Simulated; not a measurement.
# Al2H6, PBE: a self-consistent calculation at fixed positions

Program: an electronic-structure code (development build), plane waves with its own PAW datasets. The cell is strained, with displaced atoms. It was generated, and needn't be a real material.

## Input

Lengths are in Å, energies in eV and positions fractional. Keys for the starting density, mixing and convergence are left out.

```yaml
crystal:
  lattice:
    - [2.188361, 3.917063, 0.017558]
    - [-2.08981, 3.860165, 0.029347]
    - [-0.043292, -2.568422, 3.66206]
  atoms:
    - { symbol: Al, position: [0.001255, 0.980044, 0.000993] }
    - { symbol: Al, position: [0.48562, 0.507015, 0.510314] }
    - { symbol: H, position: [0.87912, 0.619144, 0.752196] }
    - { symbol: H, position: [0.249287, 0.865925, 0.741656] }
    - { symbol: H, position: [0.623429, 0.244555, 0.745765] }
    - { symbol: H, position: [0.142573, 0.364109, 0.243325] }
    - { symbol: H, position: [0.742219, 0.120083, 0.25454] }
    - { symbol: H, position: [0.370656, 0.756854, 0.259233] }
kpoints:
  mp_grid: { grid: [5, 5, 5], shift: [0.0, 0.0, 0.0] }
magnetization:
  spin_polarized: false
scf:
  occupations: { method: fermi_dirac }
  lower_state_search: "off"
hamiltonian:
  pseudopotentials: { kind: paw }
  xc: pbe
basis:
  ecutwfc: 420
```

## Result

- Free energy: -1169.8045 eV per cell, -146.2256 eV per atom (its zero depends on the PAW datasets)
- Energy extrapolated to zero smearing: -1169.8045 eV per cell
- Valence electrons: 12
- k-points at the start of the run: 63
- Spin: not polarised

Electrons near each atom are the smooth valence density's integral over a sphere (radii in Å: Al 1.40, H 0.66). The spheres may overlap, only waves up to 11 Å⁻¹ are summed, and the values aren't ionic charges.

| Atom | Electrons |
|---|---|
| Al 1 | 2.70 |
| Al 2 | 2.84 |
| H 3 | 0.77 |
| H 4 | 0.79 |
| H 5 | 0.78 |
| H 6 | 0.76 |
| H 7 | 0.76 |
| H 8 | 0.79 |

Long-wave Fourier components of the smooth valence density, as its integral over the cell times exp(-iG·r), in electrons:

| h k l | d, Å | Re | Im |
|---|---|---|---|
| 0 0 1 | 3.677 | -0.10 | 0.04 |
| 1 1 -1 | 3.652 | -0.18 | -0.03 |
| 1 0 0 | 3.585 | -0.08 | -0.19 |
| 0 1 0 | 3.526 | 0.05 | 0.13 |
| 1 1 0 | 3.197 | 1.82 | 0.25 |
| 1 0 -1 | 3.122 | 1.88 | 0.02 |
| 0 1 -1 | 3.061 | 1.63 | 0.14 |
| 2 1 -1 | 2.243 | -1.67 | 0.08 |
| 1 1 -2 | 2.236 | -0.54 | -0.09 |
| 1 0 1 | 2.231 | -0.56 | 0.10 |
| 0 1 1 | 2.225 | -0.63 | -0.11 |
| 1 2 -1 | 2.191 | -1.69 | -0.01 |
| 1 -1 0 | 2.139 | -1.72 | -0.03 |
| 1 1 1 | 1.929 | -0.09 | 0.05 |

This state isn't known to be the ground state.
